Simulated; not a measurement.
# Bi2Ir4, BLYP +U: a self-consistent calculation at fixed positions

Program: an electronic-structure code (development build), plane waves with its own PAW datasets. The cell is a known structure type with other elements put in, then strained and with its atoms displaced. It was generated, and needn't be a real material.

## Input

Lengths are in Å, energies in eV and positions fractional. Keys for the starting density, mixing and convergence are left out.

```yaml
crystal:
  lattice:
    - [-0.044801, 3.898236, 3.92284]
    - [3.861137, 0.033577, 3.844463]
    - [3.837529, 3.796251, 0.057185]
  atoms:
    - { symbol: Bi, position: [0.997902, 0.016894, 0.002091] }
    - { symbol: Bi, position: [0.238381, 0.235183, 0.258705] }
    - { symbol: Ir, position: [0.605431, 0.680784, 0.623557] }
    - { symbol: Ir, position: [0.146419, 0.615008, 0.613992] }
    - { symbol: Ir, position: [0.593759, 0.600997, 0.134098] }
    - { symbol: Ir, position: [0.641115, 0.133861, 0.638738] }
kpoints:
  mp_grid: { grid: [4, 4, 4], shift: [0.0, 0.0, 0.0] }
magnetization:
  spin_polarized: false
scf:
  occupations: { method: fermi_dirac, width: 0.1374 }
  lower_state_search: "off"
hamiltonian:
  pseudopotentials: { kind: paw }
  xc: blyp
  hubbard:
    projectors: all-electron-ortho-atomic
    sites: [{ species: Ir, l: d, u_eff: 1.27 }]
basis:
  ecutwfc: 420
```

## Result

- Free energy: -72687.0801 eV per cell, -12114.5133 eV per atom (its zero depends on the PAW datasets)
- Energy extrapolated to zero smearing: -72686.8978 eV per cell
- Valence electrons: 98
- k-points at the start of the run: 36
- Spin: not polarised

Electrons near each atom are the smooth valence density's integral over a sphere (radii in Å: Bi 1.40, Ir 1.40). The spheres may overlap, only waves up to 11 Å⁻¹ are summed, and the values aren't ionic charges.

| Atom | Electrons |
|---|---|
| Bi 1 | 12.78 |
| Bi 2 | 12.78 |
| Ir 3 | 16.04 |
| Ir 4 | 16.02 |
| Ir 5 | 16.09 |
| Ir 6 | 16.04 |

Eigenvalues of the Hubbard occupation matrices (for one spin):

- Ir 3 5d: 0.74 0.76 0.80 0.85 0.88
- Ir 4 5d: 0.75 0.77 0.81 0.85 0.86
- Ir 5 5d: 0.74 0.76 0.79 0.86 0.87
- Ir 6 5d: 0.74 0.75 0.81 0.86 0.87

Long-wave Fourier components of the smooth valence density, as its integral over the cell times exp(-iG·r), in electrons:

| h k l | d, Å | Re | Im |
|---|---|---|---|
| 1 0 0 | 4.535 | -10.2 | 4.56 |
| 1 1 1 | 4.465 | -6.26 | -11.0 |
| 0 1 0 | 4.413 | -5.52 | 6.75 |
| 0 0 1 | 4.377 | -8.81 | 7.19 |
| 0 1 1 | 3.871 | -1.96 | -0.90 |
| 1 1 0 | 3.853 | 4.27 | -1.65 |
| 1 0 1 | 3.828 | -1.55 | -0.01 |
| 2 1 1 | 2.765 | 12.6 | 4.00 |
| 1 -1 0 | 2.746 | 13.2 | 7.50 |
| 1 0 -1 | 2.738 | 14.4 | 1.56 |
| 1 2 1 | 2.724 | 14.6 | 11.9 |
| 1 1 2 | 2.698 | 13.7 | -2.90 |
| 0 1 -1 | 2.669 | 13.1 | -4.90 |
| 1 -1 -1 | 2.353 | 19.5 | 14.4 |

This state isn't known to be the ground state.
